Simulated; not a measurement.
# Li2Br4Rb2, r2SCAN: a self-consistent calculation at fixed positions

Program: an electronic-structure code (development build), plane waves with its own PAW datasets. The cell is disordered. It was generated, and needn't be a real material.

## Input

Lengths are in Å, energies in eV and positions fractional. Keys for the starting density, mixing and convergence are left out.

```yaml
crystal:
  lattice:
    - [7.431548, -0.500093, -0.93389]
    - [-2.379825, 6.141003, 0.591274]
    - [-1.179709, 1.645228, 6.523143]
  atoms:
    - { symbol: Li, position: [0.655247, 0.365408, 0.42423] }
    - { symbol: Li, position: [0.547009, 0.183976, 0.85503] }
    - { symbol: Br, position: [0.727893, 0.611698, 0.986881] }
    - { symbol: Br, position: [0.171065, 0.83097, 0.966879] }
    - { symbol: Br, position: [0.977233, 0.355795, 0.971758] }
    - { symbol: Br, position: [0.259094, 0.13678, 0.21367] }
    - { symbol: Rb, position: [0.255951, 0.58729, 0.557915] }
    - { symbol: Rb, position: [0.852114, 0.94176, 0.472886] }
kpoints:
  mp_grid: { grid: [3, 3, 3], shift: [0.5, 0.5, 0.0] }
magnetization:
  spin_polarized: false
scf:
  occupations: { method: fermi_dirac }
  lower_state_search: "off"
hamiltonian:
  pseudopotentials: { kind: paw }
  xc: r2scan
basis:
  ecutwfc: 500
```

## Result

- Free energy: -18144.2982 eV per cell, -2268.0373 eV per atom (its zero depends on the PAW datasets)
- Energy extrapolated to zero smearing: -18144.2825 eV per cell
- Valence electrons: 52
- k-points at the start of the run: 14
- Spin: not polarised

Electrons near each atom are the smooth valence density's integral over a sphere (radii in Å: Li 1.40, Br 1.40, Rb 1.40). The spheres may overlap, only waves up to 11 Å⁻¹ are summed, and the values aren't ionic charges.

| Atom | Electrons |
|---|---|
| Li 1 | 2.27 |
| Li 2 | 2.29 |
| Br 3 | 6.09 |
| Br 4 | 6.12 |
| Br 5 | 6.10 |
| Br 6 | 6.06 |
| Rb 7 | 7.44 |
| Rb 8 | 7.44 |

Long-wave Fourier components of the smooth valence density, as its integral over the cell times exp(-iG·r), in electrons:

| h k l | d, Å | Re | Im |
|---|---|---|---|
| 1 0 0 | 6.676 | 7.90 | -3.32 |
| 0 0 1 | 6.244 | 4.64 | -0.78 |
| 0 1 0 | 5.735 | -1.29 | 2.03 |
| 1 -1 0 | 5.408 | 1.50 | -2.92 |
| 1 -1 -1 | 5.280 | -0.48 | -5.29 |
| 1 0 -1 | 5.019 | 4.18 | 0.20 |
| 0 1 1 | 4.971 | -7.26 | -7.48 |
| 1 0 1 | 4.208 | 1.39 | 0.10 |
| 1 1 0 | 3.740 | 2.91 | 1.63 |
| 0 1 -1 | 3.736 | 1.19 | 2.11 |
| 2 -1 -1 | 3.624 | -6.99 | -5.54 |
| 2 -1 0 | 3.474 | 0.73 | 12.0 |
| 1 -1 1 | 3.454 | -6.32 | -14.7 |
| 1 -1 -2 | 3.355 | -6.10 | 5.25 |

This state isn't known to be the ground state.
